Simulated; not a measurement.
# Se4Sn2Cd, a composed functional: a self-consistent calculation at fixed positions

Program: an electronic-structure code (development build), plane waves with its own PAW datasets. The cell is a known structure type with other elements put in, then strained and with its atoms displaced. It was generated, and needn't be a real material.

## Input

Lengths are in Å, energies in eV and positions fractional. Keys for the starting density, mixing and convergence are left out.

```yaml
crystal:
  lattice:
    - [-0.042421, 5.963191, -0.150645]
    - [6.009093, -0.042421, -0.079446]
    - [3.062768, 3.111004, -6.034966]
  atoms:
    - { symbol: Se, position: [0.36175, 0.396706, 0.727944] }
    - { symbol: Se, position: [0.605215, 0.086602, 0.271867] }
    - { symbol: Se, position: [0.905659, 0.851591, 0.746491] }
    - { symbol: Se, position: [0.114865, 0.645474, 0.267695] }
    - { symbol: Sn, position: [0.7666, 0.241762, 0.513337] }
    - { symbol: Cd, position: [0.009333, 0.998881, 0.999788] }
    - { symbol: Sn, position: [0.500519, 0.513791, 0.992919] }
kpoints:
  mp_grid: { grid: [4, 4, 3], shift: [0.0, 0.0, 0.0] }
magnetization:
  spin_polarized: false
scf:
  occupations: { method: methfessel_paxton, width: 0.1153 }
  lower_state_search: "off"
hamiltonian:
  pseudopotentials: { kind: paw }
  xc: { exchange: r2scan, correlation: pbesol }
basis:
  ecutwfc: 500
```

## Result

- Free energy: -42310.6166 eV per cell, -6044.3738 eV per atom (its zero depends on the PAW datasets)
- Energy extrapolated to zero smearing: -42310.6188 eV per cell
- Valence electrons: 112
- k-points at the start of the run: 26
- Spin: not polarised

Electrons near each atom are the smooth valence density's integral over a sphere (radii in Å: Se 1.40, Sn 1.40, Cd 1.40). The spheres may overlap, only waves up to 11 Å⁻¹ are summed, and the values aren't ionic charges.

| Atom | Electrons |
|---|---|
| Se 1 | 15.05 |
| Se 2 | 14.97 |
| Se 3 | 15.12 |
| Se 4 | 15.13 |
| Sn 5 | 12.15 |
| Cd 6 | 18.82 |
| Sn 7 | 12.16 |

Long-wave Fourier components of the smooth valence density, as its integral over the cell times exp(-iG·r), in electrons:

| h k l | d, Å | Re | Im |
|---|---|---|---|
| 0 0 1 | 5.913 | 11.8 | 1.54 |
| 1 0 1 | 5.432 | 7.34 | -8.24 |
| 0 1 1 | 5.415 | 7.98 | 6.45 |
| 0 1 0 | 5.298 | 7.20 | -3.54 |
| 1 0 0 | 5.214 | 9.06 | 6.61 |
| 1 -1 0 | 4.262 | 15.4 | -1.11 |
| 1 1 1 | 4.198 | 15.5 | -0.05 |
| 1 1 2 | 3.515 | 33.1 | -49.8 |
| 1 -1 1 | 3.486 | 34.1 | 44.1 |
| 1 -1 -1 | 3.430 | 33.0 | -47.3 |
| 1 0 2 | 3.367 | 3.46 | 10.6 |
| 1 1 0 | 3.337 | 29.6 | 43.9 |
| 0 1 2 | 3.337 | 1.95 | -10.9 |
| 0 1 -1 | 3.255 | 4.15 | 15.1 |

This state isn't known to be the ground state.
